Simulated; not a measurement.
# Au8Be8, PBE: a self-consistent calculation at fixed positions

Program: an electronic-structure code (development build), plane waves with its own PAW datasets. The cell is a slab in vacuum. It was generated, and needn't be a real material.

## Input

Lengths are in Å, energies in eV and positions fractional. Keys for the starting density, mixing and convergence are left out.

```yaml
crystal:
  lattice:
    - [2.989796, 0.0, 0.0]
    - [-0.091539, 4.123356, 0.0]
    - [0.0, 0.0, 32.0000199]
  atoms:
    - { symbol: Au, position: [0.943686, 0.164953, 0.26768516] }
    - { symbol: Au, position: [0.985689, 0.733389, 0.32601685] }
    - { symbol: Au, position: [0.04133, 0.244941, 0.39586602] }
    - { symbol: Au, position: [0.052188, 0.739504, 0.46460578] }
    - { symbol: Au, position: [0.00158, 0.241198, 0.53266809] }
    - { symbol: Au, position: [0.854274, 0.706306, 0.59378029] }
    - { symbol: Au, position: [0.97033, 0.161321, 0.66977859] }
    - { symbol: Au, position: [0.051476, 0.606785, 0.73437517] }
    - { symbol: Be, position: [0.526137, 0.772448, 0.26562484] }
    - { symbol: Be, position: [0.440627, 0.318382, 0.32866373] }
    - { symbol: Be, position: [0.567095, 0.776197, 0.39601751] }
    - { symbol: Be, position: [0.605016, 0.268393, 0.45491633] }
    - { symbol: Be, position: [0.510125, 0.632572, 0.52142563] }
    - { symbol: Be, position: [0.54939, 0.196502, 0.6062417] }
    - { symbol: Be, position: [0.587137, 0.675134, 0.65649988] }
    - { symbol: Be, position: [0.551533, 0.245217, 0.73180986] }
kpoints:
  mp_grid: { grid: [6, 5, 1], shift: [0.5, 0.5, 0.0] }
magnetization:
  spin_polarized: false
scf:
  occupations: { method: fermi_dirac, width: 0.1371 }
  lower_state_search: "off"
hamiltonian:
  pseudopotentials: { kind: paw }
  xc: pbe
efield:
  axis: 3
  dipole_correction: true
basis:
  ecutwfc: 420
```

## Result

- Free energy: -105934.4864 eV per cell, -6620.9054 eV per atom (its zero depends on the PAW datasets)
- Energy extrapolated to zero smearing: -105934.3545 eV per cell
- Valence electrons: 168
- k-points at the start of the run: 15
- Spin: not polarised

Electrons near each atom are the smooth valence density's integral over a sphere (radii in Å: Au 1.40, Be 1.31). The spheres may overlap, only waves up to 11 Å⁻¹ are summed, and the values aren't ionic charges.

| Atom | Electrons |
|---|---|
| Au 1 | 18.08 |
| Au 2 | 18.15 |
| Au 3 | 18.06 |
| Au 4 | 18.04 |
| Au 5 | 18.00 |
| Au 6 | 18.09 |
| Au 7 | 18.04 |
| Au 8 | 17.98 |
| Be 9 | 2.31 |
| Be 10 | 2.14 |
| Be 11 | 1.85 |
| Be 12 | 1.99 |
| Be 13 | 2.29 |
| Be 14 | 2.04 |
| Be 15 | 2.08 |
| Be 16 | 2.35 |

Long-wave Fourier components of the smooth valence density, as its integral over the cell times exp(-iG·r), in electrons:

| h k l | d, Å | Re | Im |
|---|---|---|---|
| 0 0 1 | 32.000 | -98.9 | -1.89 |
| 0 0 2 | 16.000 | -12.4 | 1.56 |
| 0 0 3 | 10.667 | 32.0 | 1.36 |
| 0 0 4 | 8.000 | 14.5 | -3.90 |
| 0 0 5 | 6.400 | -22.4 | 2.90 |
| 0 0 6 | 5.333 | -12.3 | -0.12 |
| 0 0 7 | 4.571 | 20.0 | 0.03 |
| 0 1 0 | 4.123 | -2.56 | -2.20 |
| 0 1 1 | 4.090 | -5.76 | -12.9 |
| 0 1 -1 | 4.090 | 8.20 | 12.8 |
| 0 0 8 | 4.000 | 3.60 | -1.87 |
| 0 1 2 | 3.993 | -3.91 | 2.50 |
| 0 1 -2 | 3.993 | 1.58 | 3.47 |
| 0 1 3 | 3.846 | 11.2 | 11.7 |

This state isn't known to be the ground state.
